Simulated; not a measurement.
# Nb2Cr4, PBE: a self-consistent calculation at fixed positions

Program: an electronic-structure code (development build), plane waves with its own PAW datasets. The cell is strained, with displaced atoms. It was generated, and needn't be a real material.

## Input

Lengths are in Å, energies in eV and positions fractional. Keys for the starting density, mixing and convergence are left out.

```yaml
crystal:
  lattice:
    - [-0.018342, 3.564968, 3.491789]
    - [3.552985, 0.055563, 3.417884]
    - [3.592043, 3.530121, 0.016505]
  atoms:
    - { symbol: Nb, position: [0.973837, 0.010862, 0.962028] }
    - { symbol: Nb, position: [0.261569, 0.230717, 0.244682] }
    - { symbol: Cr, position: [0.605404, 0.595737, 0.658909] }
    - { symbol: Cr, position: [0.089296, 0.639743, 0.607721] }
    - { symbol: Cr, position: [0.630045, 0.610235, 0.127743] }
    - { symbol: Cr, position: [0.647319, 0.093824, 0.624371] }
kpoints:
  mp_grid: { grid: [5, 5, 5], shift: [0.5, 0.0, 0.0] }
magnetization:
  spin_polarized: false
scf:
  occupations: { method: fermi_dirac }
  lower_state_search: "off"
hamiltonian:
  pseudopotentials: { kind: paw }
  xc: pbe
basis:
  ecutwfc: 420
```

## Result

- Free energy: -22615.0673 eV per cell, -3769.1779 eV per atom (its zero depends on the PAW datasets)
- Energy extrapolated to zero smearing: -22614.9527 eV per cell
- Valence electrons: 82
- k-points at the start of the run: 63
- Spin: not polarised

Electrons near each atom are the smooth valence density's integral over a sphere (radii in Å: Nb 1.40, Cr 1.40). The spheres may overlap, only waves up to 11 Å⁻¹ are summed, and the values aren't ionic charges.

| Atom | Electrons |
|---|---|
| Nb 1 | 11.37 |
| Nb 2 | 11.31 |
| Cr 3 | 13.87 |
| Cr 4 | 13.86 |
| Cr 5 | 13.82 |
| Cr 6 | 13.95 |

Long-wave Fourier components of the smooth valence density, as its integral over the cell times exp(-iG·r), in electrons:

| h k l | d, Å | Re | Im |
|---|---|---|---|
| 1 0 0 | 4.108 | -5.48 | 10.5 |
| 1 1 1 | 4.079 | -5.86 | -5.60 |
| 0 0 1 | 4.052 | -5.87 | 9.34 |
| 0 1 0 | 3.993 | -5.58 | 6.28 |
| 0 1 1 | 3.581 | -3.04 | -0.11 |
| 1 0 1 | 3.519 | -5.90 | 3.01 |
| 1 1 0 | 3.445 | 1.80 | 0.77 |
| 1 1 2 | 2.518 | 9.45 | 7.65 |
| 1 0 -1 | 2.504 | 10.2 | -0.31 |
| 1 -1 0 | 2.502 | 11.2 | -1.16 |
| 2 1 1 | 2.494 | 11.0 | -3.38 |
| 1 2 1 | 2.463 | 10.6 | 0.44 |
| 0 1 -1 | 2.430 | 9.38 | -2.02 |
| 1 -1 -1 | 2.160 | 16.8 | 11.8 |

This state isn't known to be the ground state.
